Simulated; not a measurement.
# Ba2O6Mn2, PBE +U: a self-consistent calculation at fixed positions

Program: an electronic-structure code (development build), plane waves with its own PAW datasets. The cell matches entry 1524992 of the Crystallography Open Database, at 0.968 times its volume per atom.

## Input

Lengths are in Å, energies in eV and positions fractional. Keys for the starting density, mixing and convergence are left out.

```yaml
crystal:
  lattice:
    - [5.63175455, 0.0, 0.0]
    - [-2.81587727, 4.87724384, 0.0]
    - [0.0, 0.0, 4.75346195]
  atoms:
    - { symbol: Ba, position: [0.3333, 0.6667, 0.75] }
    - { symbol: Ba, position: [0.6666, 0.3333, 0.25] }
    - { symbol: O, position: [0.158, 0.316, 0.25] }
    - { symbol: O, position: [0.842, 0.158, 0.75] }
    - { symbol: O, position: [0.684, 0.842, 0.25] }
    - { symbol: O, position: [0.842, 0.684, 0.75] }
    - { symbol: O, position: [0.158, 0.842, 0.25] }
    - { symbol: O, position: [0.316, 0.158, 0.75] }
    - { symbol: Mn, position: [0.0, 0.0, 0.0], spin: 4.5 }
    - { symbol: Mn, position: [0.0, 0.0, 0.5], spin: -4.5 }
kpoints:
  mp_grid: { grid: [4, 4, 4], shift: [0.0, 0.0, 0.5] }
magnetization:
  spin_polarized: true
scf:
  occupations: { method: fermi_dirac }
hamiltonian:
  pseudopotentials: { kind: paw }
  xc: pbe
  hubbard:
    projectors: all-electron-ortho-atomic
    sites: [{ species: Mn, l: d, u_eff: 3.5 }]
basis:
  ecutwfc: 420
```

## Result

- Free energy: -23104.2595 eV per cell, -2310.4259 eV per atom (its zero depends on the PAW datasets)
- Energy extrapolated to zero smearing: -23104.2594 eV per cell
- Valence electrons: 86
- k-points at the start of the run: 20
- Spin: collinear
- Total spin moment of the cell: about 0.0 μB

Electrons near each atom are the smooth valence density's integral over a sphere (radii in Å: Ba 1.40, O 0.95, Mn 1.40). The spheres may overlap, only waves up to 11 Å⁻¹ are summed, and the values aren't ionic charges. The spin moments are the program's own, from other spheres that don't overlap.

| Atom | Electrons | Spin moment, μB |
|---|---|---|
| Ba 1 | 7.39 | 0.00 |
| Ba 2 | 7.39 | 0.00 |
| O 3 | 5.66 | 0.00 |
| O 4 | 5.66 | 0.00 |
| O 5 | 5.66 | 0.00 |
| O 6 | 5.66 | 0.00 |
| O 7 | 5.66 | 0.00 |
| O 8 | 5.66 | 0.00 |
| Mn 9 | 15.72 | 2.61 |
| Mn 10 | 15.72 | -2.61 |

Long-wave Fourier components of the smooth valence density, as its integral over the cell times exp(-iG·r), in electrons:

| h k l | d, Å | Re | Im |
|---|---|---|---|
| 0 1 0 | 4.877 | 26.4 | 0.00 |
| 1 0 0 | 4.877 | 26.4 | 0.00 |
| 1 -1 0 | 4.877 | 26.4 | 0.00 |
| 0 1 1 | 3.404 | -0.02 | 0.00 |
| 0 1 -1 | 3.404 | 0.02 | 0.00 |
| 1 0 1 | 3.404 | 0.02 | 0.00 |
| 1 0 -1 | 3.404 | -0.02 | 0.00 |
| 1 -1 1 | 3.404 | -0.02 | 0.00 |
| 1 -1 -1 | 3.404 | 0.02 | 0.00 |
| 1 1 0 | 2.816 | 17.2 | 0.00 |
| 1 -2 0 | 2.816 | 17.2 | 0.00 |
| 2 -1 0 | 2.816 | 17.2 | 0.00 |
| 0 2 0 | 2.439 | 4.34 | 0.00 |
| 2 0 0 | 2.439 | 4.35 | 0.00 |

This state isn't known to be the ground state.
